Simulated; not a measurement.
# Co, PBE: a self-consistent calculation at fixed positions

Program: an electronic-structure code (development build), plane waves with its own PAW datasets. The system is an isolated atom, molecule or cluster in a periodic box.

## Input

Lengths are in Å, energies in eV and positions fractional. Keys for the starting density, mixing and convergence are left out.

```yaml
crystal:
  lattice:
    - [8.02398, 0.0, 0.0]
    - [0.0, 8.02398, 0.0]
    - [0.0, 0.0, 8.02398]
  atoms:
    - { symbol: Co, position: [0.5, 0.5, 0.5], spin: 3.0 }
kpoints:
  mp_grid: { grid: [1, 1, 1], shift: [0.0, 0.0, 0.0] }
magnetization:
  spin_polarized: true
scf:
  occupations: { method: gaussian, width: 0.117 }
hamiltonian:
  pseudopotentials: { kind: paw }
  xc: pbe
basis:
  ecutwfc: 420
```

## Result

- Free energy: -5121.1757 eV per cell, -5121.1757 eV per atom (its zero depends on the PAW datasets)
- Energy extrapolated to zero smearing: -5121.1639 eV per cell
- Valence electrons: 17
- k-points at the start of the run: 1 (the crystal's symmetry wasn't imposed)
- Spin: collinear
- Total spin moment of the cell: about 3.0 μB

Electrons near each atom are the smooth valence density's integral over a sphere (radii in Å: Co 1.39). The spheres may overlap, only waves up to 11 Å⁻¹ are summed, and the values aren't ionic charges. The spin moments are the program's own, from other spheres that don't overlap.

| Atom | Electrons | Spin moment, μB |
|---|---|---|
| Co 1 | 15.71 | 2.99 |

Long-wave Fourier components of the smooth valence density, as its integral over the cell times exp(-iG·r), in electrons:

| h k l | d, Å | Re | Im |
|---|---|---|---|
| 0 0 1 | 8.024 | -16.1 | 0.00 |
| 0 1 0 | 8.024 | -16.1 | 0.00 |
| 1 0 0 | 8.024 | -16.1 | 0.00 |
| 0 1 1 | 5.674 | 15.3 | 0.00 |
| 0 1 -1 | 5.674 | 15.4 | 0.00 |
| 1 0 1 | 5.674 | 15.3 | 0.00 |
| 1 0 -1 | 5.674 | 15.4 | 0.00 |
| 1 1 0 | 5.674 | 15.4 | 0.00 |
| 1 -1 0 | 5.674 | 15.3 | 0.00 |
| 1 1 1 | 4.633 | -14.6 | 0.00 |
| 1 1 -1 | 4.633 | -14.8 | 0.00 |
| 1 -1 1 | 4.633 | -14.6 | 0.00 |
| 1 -1 -1 | 4.633 | -14.6 | 0.00 |
| 0 0 2 | 4.012 | 14.1 | 0.00 |

This state isn't known to be the ground state.
